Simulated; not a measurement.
# TeClS3Co3, r2SCAN +U: a self-consistent calculation at fixed positions

Program: an electronic-structure code (development build), plane waves with its own PAW datasets. The cell is a known structure type with other elements put in, then strained and with its atoms displaced. It was generated, and needn't be a real material.

## Input

Lengths are in Å, energies in eV and positions fractional. Keys for the starting density, mixing and convergence are left out.

```yaml
crystal:
  lattice:
    - [3.512629, 2.027387, 3.375088]
    - [-3.488629, 2.033217, 3.346037]
    - [0.017048, -4.094237, 3.381177]
  atoms:
    - { symbol: Te, position: [0.24451, 0.212576, 0.245553] }
    - { symbol: Cl, position: [0.577568, 0.542792, 0.578997] }
    - { symbol: S, position: [0.941834, 0.465034, 0.969722] }
    - { symbol: S, position: [0.989646, 0.95951, 0.473564] }
    - { symbol: S, position: [0.432259, 0.960462, 0.964507] }
    - { symbol: Co, position: [0.770728, 0.160983, 0.79009] }
    - { symbol: Co, position: [0.773124, 0.757486, 0.216612] }
    - { symbol: Co, position: [0.161967, 0.748785, 0.769592] }
kpoints:
  mp_grid: { grid: [4, 4, 4], shift: [0.5, 0.5, 0.5] }
magnetization:
  spin_polarized: true
scf:
  occupations: { method: fermi_dirac, width: 0.1377 }
hamiltonian:
  pseudopotentials: { kind: paw }
  xc: r2scan
  hubbard:
    projectors: all-electron-ortho-atomic
    sites: [{ species: Co, l: d, u: 7.56, j: 0.51 }]
basis:
  ecutwfc: 500
```

## Result

- Free energy: -26186.1258 eV per cell, -3273.2657 eV per atom (its zero depends on the PAW datasets)
- Energy extrapolated to zero smearing: -26186.1252 eV per cell
- Valence electrons: 92
- k-points at the start of the run: 32
- Spin: collinear
- Total spin moment of the cell: about 2.0 μB

Electrons near each atom are the smooth valence density's integral over a sphere (radii in Å: Te 1.40, Cl 1.28, S 1.32, Co 1.39). The spheres may overlap, only waves up to 11 Å⁻¹ are summed, and the values aren't ionic charges. The spin moments are the program's own, from other spheres that don't overlap.

| Atom | Electrons | Spin moment, μB |
|---|---|---|
| Te 1 | 14.45 | 0.01 |
| Cl 2 | 6.37 | 0.01 |
| S 3 | 5.71 | 0.01 |
| S 4 | 5.96 | -0.01 |
| S 5 | 5.74 | 0.00 |
| Co 6 | 16.80 | 1.77 |
| Co 7 | 16.73 | -1.75 |
| Co 8 | 17.04 | 1.72 |

Long-wave Fourier components of the smooth valence density, as its integral over the cell times exp(-iG·r), in electrons:

| h k l | d, Å | Re | Im |
|---|---|---|---|
| 0 0 1 | 5.253 | 8.65 | 5.82 |
| 1 0 0 | 5.214 | 12.3 | 6.98 |
| 0 1 0 | 5.187 | 10.6 | 7.70 |
| 1 0 1 | 3.906 | 1.85 | 6.32 |
| 1 1 0 | 3.884 | 1.13 | 6.67 |
| 0 1 1 | 3.876 | 2.52 | 0.79 |
| 0 1 -1 | 3.530 | 2.07 | -1.86 |
| 1 0 -1 | 3.525 | 1.65 | -1.80 |
| 1 -1 0 | 3.501 | 2.61 | -4.48 |
| 1 1 1 | 3.367 | -19.5 | 45.9 |
| 1 1 -1 | 2.925 | 2.58 | -41.3 |
| 1 -1 1 | 2.921 | -15.0 | -39.6 |
| 1 -1 -1 | 2.905 | -7.23 | 41.9 |
| 0 0 2 | 2.626 | -33.5 | 3.12 |

This state isn't known to be the ground state.
